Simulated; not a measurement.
# ZnS4SnCu2, PBE: a self-consistent calculation at fixed positions

Program: an electronic-structure code (development build), plane waves with its own PAW datasets. The cell is a known structure type with other elements put in, then strained and with its atoms displaced. It was generated, and needn't be a real material.

## Input

Lengths are in Å, energies in eV and positions fractional. Keys for the starting density, mixing and convergence are left out.

```yaml
crystal:
  lattice:
    - [-0.093994, 5.25548, -0.057427]
    - [5.341827, -0.093994, 0.084054]
    - [2.540015, 2.638066, -5.218765]
  atoms:
    - { symbol: Zn, position: [0.948736, 0.038066, 0.989019] }
    - { symbol: S, position: [0.366332, 0.368822, 0.748119] }
    - { symbol: S, position: [0.631409, 0.107751, 0.299778] }
    - { symbol: S, position: [0.929721, 0.879765, 0.707125] }
    - { symbol: S, position: [0.098395, 0.582847, 0.279896] }
    - { symbol: Sn, position: [0.481197, 0.42585, 0.059698] }
    - { symbol: Cu, position: [0.752436, 0.229002, 0.52607] }
    - { symbol: Cu, position: [0.218478, 0.763064, 0.524806] }
kpoints:
  mp_grid: { grid: [4, 4, 4], shift: [0.5, 0.0, 0.5] }
magnetization:
  spin_polarized: false
scf:
  occupations: { method: fermi_dirac }
  lower_state_search: "off"
hamiltonian:
  pseudopotentials: { kind: paw }
  xc: pbe
basis:
  ecutwfc: 420
```

## Result

- Free energy: -26202.3394 eV per cell, -3275.2924 eV per atom (its zero depends on the PAW datasets)
- Energy extrapolated to zero smearing: -26202.3381 eV per cell
- Valence electrons: 88
- k-points at the start of the run: 32
- Spin: not polarised

Electrons near each atom are the smooth valence density's integral over a sphere (radii in Å: Zn 1.40, S 1.32, Sn 1.40, Cu 1.40). The spheres may overlap, only waves up to 11 Å⁻¹ are summed, and the values aren't ionic charges.

| Atom | Electrons |
|---|---|
| Zn 1 | 11.56 |
| S 2 | 5.50 |
| S 3 | 5.81 |
| S 4 | 6.17 |
| S 5 | 5.56 |
| Sn 6 | 12.48 |
| Cu 7 | 19.25 |
| Cu 8 | 19.43 |

Long-wave Fourier components of the smooth valence density, as its integral over the cell times exp(-iG·r), in electrons:

| h k l | d, Å | Re | Im |
|---|---|---|---|
| 0 0 1 | 5.229 | -16.6 | 2.29 |
| 0 1 0 | 4.815 | 3.60 | -7.91 |
| 1 0 1 | 4.734 | -3.58 | 6.04 |
| 0 1 1 | 4.695 | -5.48 | -1.86 |
| 1 0 0 | 4.654 | 4.15 | 1.52 |
| 1 -1 0 | 3.811 | -14.3 | -0.52 |
| 1 1 1 | 3.680 | -13.3 | 4.72 |
| 1 -1 1 | 3.136 | 44.2 | 7.88 |
| 1 -1 -1 | 3.026 | 42.6 | 0.36 |
| 1 1 0 | 3.019 | 43.6 | 18.8 |
| 1 1 2 | 3.000 | 44.2 | -15.6 |
| 0 1 -1 | 2.961 | -1.03 | -9.64 |
| 1 0 2 | 2.933 | 3.53 | 7.06 |
| 0 1 2 | 2.878 | 5.23 | 0.43 |

This state isn't known to be the ground state.
